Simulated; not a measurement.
# Ba2I2F2, r2SCAN: a self-consistent calculation at fixed positions

Program: an electronic-structure code (development build), plane waves with its own PAW datasets. The cell is strained, with displaced atoms. It was generated, and needn't be a real material.

## Input

Lengths are in Å, energies in eV and positions fractional. Keys for the starting density, mixing and convergence are left out.

```yaml
crystal:
  lattice:
    - [4.744252, -0.037087, -0.002136]
    - [-0.037087, 4.511219, -0.00404]
    - [-0.003655, -0.006911, 7.902641]
  atoms:
    - { symbol: Ba, position: [0.229272, 0.164875, 0.175819] }
    - { symbol: Ba, position: [0.740177, 0.769141, 0.79455] }
    - { symbol: I, position: [0.229157, 0.262221, 0.646553] }
    - { symbol: I, position: [0.758818, 0.753802, 0.361532] }
    - { symbol: F, position: [0.728162, 0.272768, 0.987686] }
    - { symbol: F, position: [0.277893, 0.710347, 0.984916] }
kpoints:
  mp_grid: { grid: [4, 4, 3], shift: [0.5, 0.5, 0.5] }
magnetization:
  spin_polarized: false
scf:
  occupations: { method: cold, width: 0.0169 }
  lower_state_search: "off"
hamiltonian:
  pseudopotentials: { kind: paw }
  xc: r2scan
basis:
  ecutwfc: 500
```

## Result

- Free energy: -28617.2345 eV per cell, -4769.5391 eV per atom (its zero depends on the PAW datasets)
- Energy extrapolated to zero smearing: -28617.2345 eV per cell
- Valence electrons: 68
- k-points at the start of the run: 24
- Spin: not polarised

Electrons near each atom are the smooth valence density's integral over a sphere (radii in Å: Ba 1.40, I 1.40, F 0.96). The spheres may overlap, only waves up to 11 Å⁻¹ are summed, and the values aren't ionic charges.

| Atom | Electrons |
|---|---|
| Ba 1 | 7.32 |
| Ba 2 | 7.34 |
| I 3 | 15.20 |
| I 4 | 15.21 |
| F 5 | 6.71 |
| F 6 | 6.72 |

Long-wave Fourier components of the smooth valence density, as the integral over the cell of the density times exp(-iG·r), in electrons:

| h k l | d, Å | Re | Im |
|---|---|---|---|
| 0 0 1 | 7.903 | 0.04 | 2.26 |
| 1 0 0 | 4.744 | 0.91 | 0.19 |
| 0 1 0 | 4.511 | 0.47 | 0.66 |
| 1 0 -1 | 4.069 | -13.2 | -1.07 |
| 1 0 1 | 4.066 | 6.81 | -1.70 |
| 0 0 2 | 3.951 | -0.52 | 1.03 |
| 0 1 -1 | 3.921 | -11.2 | 1.70 |
| 0 1 1 | 3.914 | 9.70 | -4.14 |
| 1 -1 0 | 3.295 | 18.4 | 1.85 |
| 1 1 0 | 3.243 | -17.0 | -1.52 |
| 1 -1 1 | 3.042 | -24.6 | -1.08 |
| 1 -1 -1 | 3.041 | -16.9 | -0.46 |
| 1 0 -2 | 3.038 | 22.1 | 1.66 |
| 1 0 2 | 3.035 | -26.6 | -1.35 |

This state isn't known to be the ground state.
